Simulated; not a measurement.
# F6SnCu, r2SCAN +U: a self-consistent calculation at fixed positions

Program: an electronic-structure code (development build), plane waves with its own PAW datasets. The cell matches entry 8103869 of the Crystallography Open Database, at 1.031 times its volume per atom.

## Input

Lengths are in Å, energies in eV and positions fractional. Keys for the starting density, mixing and convergence are left out.

```yaml
crystal:
  lattice:
    - [5.55984396, 0.0, 0.0]
    - [-2.28765907, 4.62264199, 0.0]
    - [-0.23379028, -3.10095422, 4.31321843]
  atoms:
    - { symbol: F, position: [0.748, 0.118, 0.871] }
    - { symbol: F, position: [0.252, 0.882, 0.129] }
    - { symbol: F, position: [0.737, 0.876, 0.266] }
    - { symbol: F, position: [0.263, 0.124, 0.734] }
    - { symbol: Sn, position: [0.5, 0.0, 0.5] }
    - { symbol: Cu, position: [0.0, 0.0, 0.0] }
    - { symbol: F, position: [0.25, 0.497, 0.364] }
    - { symbol: F, position: [0.75, 0.503, 0.636] }
kpoints:
  mp_grid: { grid: [4, 5, 4], shift: [0.5, 0.5, 0.0] }
magnetization:
  spin_polarized: true
scf:
  occupations: { method: fermi_dirac }
hamiltonian:
  pseudopotentials: { kind: paw }
  xc: r2scan
  hubbard:
    projectors: all-electron-ortho-atomic
    sites: [{ species: Cu, l: d, u_eff: 2.67 }]
total_charge: -1
basis:
  ecutwfc: 500
```

## Result

- Free energy: -17524.1603 eV per cell, -2190.5200 eV per atom (its zero depends on the PAW datasets)
- Energy extrapolated to zero smearing: -17524.1549 eV per cell
- Valence electrons: 76
- k-points at the start of the run: 40
- Spin: collinear, with every site's spin moment under 0.01 μB

Electrons near each atom are the smooth valence density's integral over a sphere (radii in Å: F 0.96, Sn 1.40, Cu 1.40). The spheres may overlap, only waves up to 11 Å⁻¹ are summed, and the values aren't ionic charges.

| Atom | Electrons |
|---|---|
| F 1 | 6.79 |
| F 2 | 6.79 |
| F 3 | 6.79 |
| F 4 | 6.79 |
| Sn 5 | 12.95 |
| Cu 6 | 18.98 |
| F 7 | 6.79 |
| F 8 | 6.79 |

Eigenvalues of the Hubbard occupation matrices (spin up; spin down):

- Cu 6 3d: 0.96 0.97 1.00 1.00 1.00; 0.96 0.97 1.00 1.00 1.00

Long-wave Fourier components of the smooth valence density, as its integral over the cell times exp(-iG·r), in electrons:

| h k l | d, Å | Re | Im |
|---|---|---|---|
| 1 0 0 | 4.677 | 5.10 | 0.00 |
| 0 1 -1 | 4.359 | 5.36 | 0.00 |
| 0 0 1 | 4.313 | 5.55 | 0.00 |
| 1 -1 0 | 4.254 | 6.14 | 0.00 |
| 1 0 -1 | 3.914 | 31.5 | 0.00 |
| 0 1 0 | 3.753 | 30.6 | 0.00 |
| 1 -1 1 | 3.751 | 30.5 | 0.00 |
| 1 1 -1 | 2.822 | 18.5 | 0.00 |
| 2 -1 0 | 2.764 | 16.0 | 0.00 |
| 1 0 1 | 2.735 | 16.4 | 0.00 |
| 0 1 -2 | 2.656 | 9.34 | 0.00 |
| 1 -1 -1 | 2.609 | 5.32 | 0.00 |
| 1 -2 1 | 2.578 | 5.92 | 0.00 |
| 2 0 -1 | 2.438 | 8.59 | 0.00 |

This state isn't known to be the ground state.
